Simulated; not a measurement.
# Fe2Sn2Ti2, PBEsol with spin-orbit coupling: a self-consistent calculation at fixed positions

Program: an electronic-structure code (development build), plane waves with its own PAW datasets. The cell is strained, with displaced atoms. It was generated, and needn't be a real material.

## Input

Lengths are in Å, energies in eV and positions fractional. Keys for the starting density, mixing and convergence are left out.

```yaml
crystal:
  lattice:
    - [-3.050476, 0.084434, 3.15873]
    - [3.020801, 0.025068, 3.129054]
    - [-0.059367, 6.148401, 0.109502]
  atoms:
    - { symbol: Fe, position: [0.003399, 0.016635, 0.992571] }
    - { symbol: Fe, position: [0.498735, 0.505568, 0.503644] }
    - { symbol: Sn, position: [0.978613, 0.998592, 0.506188] }
    - { symbol: Sn, position: [0.501346, 0.492364, 0.0033] }
    - { symbol: Ti, position: [0.98007, 0.50012, 0.246262] }
    - { symbol: Ti, position: [0.469668, 0.967646, 0.742605] }
kpoints:
  mp_grid: { grid: [4, 4, 3], shift: [0.0, 0.0, 0.5] }
magnetization:
  noncollinear: true
  spin_orbit: true
scf:
  occupations: { method: fermi_dirac }
hamiltonian:
  pseudopotentials: { kind: paw_fr }
  xc: pbesol
basis:
  ecutwfc: 420
```

## Result

- Free energy: -25746.7170 eV per cell, -4291.1195 eV per atom (its zero depends on the PAW datasets)
- Energy extrapolated to zero smearing: -25746.5840 eV per cell
- Valence electrons: 84
- k-points at the start of the run: 26
- Spin: spinor wavefunctions, with every site's spin moment under 0.01 μB

Electrons near each atom are the smooth valence density's integral over a sphere (radii in Å: Fe 1.40, Sn 1.40, Ti 1.40). The spheres may overlap, only waves up to 11 Å⁻¹ are summed, and the values aren't ionic charges.

| Atom | Electrons |
|---|---|
| Fe 1 | 15.47 |
| Fe 2 | 15.48 |
| Sn 3 | 12.46 |
| Sn 4 | 12.45 |
| Ti 5 | 11.05 |
| Ti 6 | 11.13 |

Long-wave Fourier components of the smooth valence density, as its integral over the cell times exp(-iG·r), in electrons:

| h k l | d, Å | Re | Im |
|---|---|---|---|
| 0 0 1 | 6.145 | -0.25 | 1.23 |
| 1 0 0 | 4.386 | -0.01 | 0.51 |
| 0 1 0 | 4.346 | -0.23 | 0.54 |
| 1 0 1 | 3.636 | 9.57 | -16.8 |
| 0 1 1 | 3.566 | 4.06 | 14.7 |
| 0 1 -1 | 3.531 | 7.35 | -19.3 |
| 1 0 -1 | 3.507 | 4.48 | 13.9 |
| 1 1 0 | 3.142 | 25.7 | -4.18 |
| 0 0 2 | 3.072 | 24.8 | -1.50 |
| 1 -1 0 | 3.035 | 24.6 | 1.17 |
| 1 1 1 | 2.838 | 1.96 | -0.40 |
| 1 1 -1 | 2.759 | -1.68 | -3.10 |
| 1 -1 1 | 2.742 | -0.88 | -0.11 |
| 1 -1 -1 | 2.701 | 1.20 | -1.77 |

This state isn't known to be the ground state.
